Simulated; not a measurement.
# BeCu, PBE: a self-consistent calculation at fixed positions

Program: an electronic-structure code (development build), plane waves with its own PAW datasets. The cell is strained, with displaced atoms. It was generated, and needn't be a real material.

## Input

Lengths are in Å, energies in eV and positions fractional. Keys for the starting density, mixing and convergence are left out.

```yaml
crystal:
  lattice:
    - [2.677417, -0.00067, 0.000396]
    - [-0.00067, 2.679636, -0.000674]
    - [0.000396, -0.000674, 2.679574]
  atoms:
    - { symbol: Be, position: [0.991259, 0.011038, 0.004279] }
    - { symbol: Cu, position: [0.507997, 0.484477, 0.522218] }
kpoints:
  mp_grid: { grid: [7, 7, 7], shift: [0.0, 0.5, 0.5] }
magnetization:
  spin_polarized: false
scf:
  occupations: { method: fermi_dirac }
  lower_state_search: "off"
hamiltonian:
  pseudopotentials: { kind: paw }
  xc: pbe
basis:
  ecutwfc: 420
```

## Result

- Free energy: -6718.1088 eV per cell, -3359.0544 eV per atom (its zero depends on the PAW datasets)
- Energy extrapolated to zero smearing: -6718.0960 eV per cell
- Valence electrons: 21
- k-points at the start of the run: 172
- Spin: not polarised

Electrons near each atom are the smooth valence density's integral over a sphere (radii in Å: Be 1.31, Cu 1.40). The spheres may overlap, only waves up to 11 Å⁻¹ are summed, and the values aren't ionic charges.

| Atom | Electrons |
|---|---|
| Be 1 | 2.23 |
| Cu 2 | 19.08 |

Long-wave Fourier components of the smooth valence density, as the integral over the cell of the density times exp(-iG·r), in electrons:

| h k l | d, Å | Re | Im |
|---|---|---|---|
| 0 1 0 | 2.680 | -13.3 | -1.39 |
| 0 0 1 | 2.680 | -13.2 | 1.91 |
| 1 0 0 | 2.677 | -13.3 | 0.72 |
| 0 1 -1 | 1.895 | 10.5 | 2.53 |
| 1 -1 0 | 1.895 | 10.7 | -1.59 |
| 0 1 1 | 1.894 | 10.8 | -0.46 |
| 1 0 1 | 1.894 | 10.6 | -2.04 |
| 1 0 -1 | 1.894 | 10.8 | 0.96 |
| 1 1 0 | 1.893 | 10.8 | 0.51 |
| 1 -1 1 | 1.547 | -8.57 | 2.51 |
| 1 1 -1 | 1.546 | -8.78 | -1.65 |
| 1 -1 -1 | 1.546 | -8.93 | 0.06 |
| 1 1 1 | 1.546 | -8.89 | 0.82 |
| 0 2 0 | 1.340 | 7.20 | 1.44 |

This state isn't known to be the ground state.
